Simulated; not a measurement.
# Rb2Pa2F12, PBE: a self-consistent calculation at fixed positions

Program: an electronic-structure code (development build), plane waves with its own PAW datasets. The cell is strained, with displaced atoms. It was generated, and needn't be a real material.

## Input

Lengths are in Å, energies in eV and positions fractional. Keys for the starting density, mixing and convergence are left out.

```yaml
crystal:
  lattice:
    - [4.186792, 6.186337, 0.000539]
    - [4.120991, -6.142296, 0.037235]
    - [-0.027507, 0.017885, -6.027404]
  atoms:
    - { symbol: Rb, position: [0.242147, 0.743317, 0.535042] }
    - { symbol: Rb, position: [0.741786, 0.24482, 0.456884] }
    - { symbol: Pa, position: [0.485328, 0.000276, 0.99841] }
    - { symbol: Pa, position: [0.979093, 0.509587, 0.002408] }
    - { symbol: F, position: [0.438033, 0.573164, 0.869968] }
    - { symbol: F, position: [0.087405, 0.927856, 0.851784] }
    - { symbol: F, position: [0.554283, 0.415144, 0.133301] }
    - { symbol: F, position: [0.926167, 0.084273, 0.14673] }
    - { symbol: F, position: [0.6972, 0.941546, 0.74834] }
    - { symbol: F, position: [0.810783, 0.585824, 0.760892] }
    - { symbol: F, position: [0.932142, 0.682102, 0.241272] }
    - { symbol: F, position: [0.57213, 0.818074, 0.252422] }
    - { symbol: F, position: [0.296162, 0.066567, 0.246307] }
    - { symbol: F, position: [0.19643, 0.42143, 0.243674] }
    - { symbol: F, position: [0.059652, 0.314163, 0.750944] }
    - { symbol: F, position: [0.422482, 0.190615, 0.743628] }
kpoints:
  mp_grid: { grid: [3, 3, 3], shift: [0.0, 0.5, 0.0] }
magnetization:
  spin_polarized: false
scf:
  occupations: { method: fermi_dirac, width: 0.081 }
  lower_state_search: "off"
hamiltonian:
  pseudopotentials: { kind: paw }
  xc: pbe
basis:
  ecutwfc: 420
```

## Result

- Free energy: -43537.5049 eV per cell, -2721.0941 eV per atom (its zero depends on the PAW datasets)
- Energy extrapolated to zero smearing: -43537.4554 eV per cell
- Valence electrons: 128
- k-points at the start of the run: 14
- Spin: not polarised

Electrons near each atom are the smooth valence density's integral over a sphere (radii in Å: Rb 1.40, Pa 1.40, F 0.96). The spheres may overlap, only waves up to 11 Å⁻¹ are summed, and the values aren't ionic charges.

| Atom | Electrons |
|---|---|
| Rb 1 | 7.48 |
| Rb 2 | 7.48 |
| Pa 3 | 9.45 |
| Pa 4 | 9.63 |
| F 5 | 6.50 |
| F 6 | 6.54 |
| F 7 | 6.52 |
| F 8 | 6.52 |
| F 9 | 6.59 |
| F 10 | 6.64 |
| F 11 | 6.69 |
| F 12 | 6.60 |
| F 13 | 6.61 |
| F 14 | 6.56 |
| F 15 | 6.59 |
| F 16 | 6.61 |

Long-wave Fourier components of the smooth valence density, as the integral over the cell of the density times exp(-iG·r), in electrons:

| h k l | d, Å | Re | Im |
|---|---|---|---|
| 1 0 0 | 6.923 | 0.11 | -0.57 |
| 0 1 0 | 6.855 | 0.59 | -0.67 |
| 1 -1 0 | 6.164 | -12.5 | -2.70 |
| 0 0 1 | 6.027 | 23.0 | -0.43 |
| 1 0 -1 | 4.556 | 1.48 | -0.16 |
| 0 1 -1 | 4.551 | -1.40 | -0.01 |
| 1 0 1 | 4.536 | -2.39 | 0.28 |
| 0 1 1 | 4.502 | -1.72 | 0.65 |
| 1 -1 1 | 4.322 | 8.08 | -2.31 |
| 1 -1 -1 | 4.296 | 5.43 | -2.58 |
| 1 1 0 | 4.154 | -14.0 | -0.17 |
| 2 -1 0 | 3.699 | -4.57 | -2.08 |
| 1 -2 0 | 3.668 | -3.15 | 2.05 |
| 2 0 0 | 3.462 | 13.3 | 2.03 |

This state isn't known to be the ground state.
